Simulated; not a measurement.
# Nb, PBE: a self-consistent calculation at fixed positions

Program: an electronic-structure code (development build), plane waves with its own PAW datasets. The system is an isolated atom, molecule or cluster in a periodic box.

## Input

Lengths are in Å, energies in eV and positions fractional. Keys for the starting density, mixing and convergence are left out.

```yaml
crystal:
  lattice:
    - [8.5787, 0.0, 0.0]
    - [0.0, 8.807235, 0.0]
    - [0.0, 0.0, 8.777013]
  atoms:
    - { symbol: Nb, position: [0.5, 0.5, 0.5], spin: 5.0 }
kpoints:
  mp_grid: { grid: [1, 1, 1], shift: [0.0, 0.0, 0.0] }
magnetization:
  spin_polarized: true
scf:
  occupations: { method: fermi_dirac }
hamiltonian:
  pseudopotentials: { kind: paw }
  xc: pbe
basis:
  ecutwfc: 420
```

## Result

- Free energy: -4545.4942 eV per cell, -4545.4942 eV per atom (its zero depends on the PAW datasets)
- Energy extrapolated to zero smearing: -4545.3694 eV per cell
- Valence electrons: 13
- k-points at the start of the run: 1
- Spin: collinear
- Total spin moment of the cell: about 5.0 μB

Electrons near each atom are the smooth valence density's integral over a sphere (radii in Å: Nb 1.40). The spheres may overlap, only waves up to 11 Å⁻¹ are summed, and the values aren't ionic charges. The spin moments are the program's own, from other spheres that don't overlap.

| Atom | Electrons | Spin moment, μB |
|---|---|---|
| Nb 1 | 11.09 | 4.97 |

Long-wave Fourier components of the smooth valence density, as its integral over the cell times exp(-iG·r), in electrons:

| h k l | d, Å | Re | Im |
|---|---|---|---|
| 0 1 0 | 8.807 | -11.8 | 0.00 |
| 0 0 1 | 8.777 | -11.8 | 0.00 |
| 1 0 0 | 8.579 | -11.8 | 0.00 |
| 0 1 1 | 6.217 | 10.9 | 0.00 |
| 0 1 -1 | 6.217 | 10.9 | 0.00 |
| 1 1 0 | 6.145 | 10.8 | 0.00 |
| 1 -1 0 | 6.145 | 10.8 | 0.00 |
| 1 0 1 | 6.135 | 10.8 | 0.00 |
| 1 0 -1 | 6.135 | 10.8 | 0.00 |
| 1 1 1 | 5.034 | -10.0 | 0.00 |
| 1 1 -1 | 5.034 | -10.0 | 0.00 |
| 1 -1 1 | 5.034 | -10.0 | 0.00 |
| 1 -1 -1 | 5.034 | -10.0 | 0.00 |
| 0 2 0 | 4.404 | 9.34 | 0.00 |

This state isn't known to be the ground state.
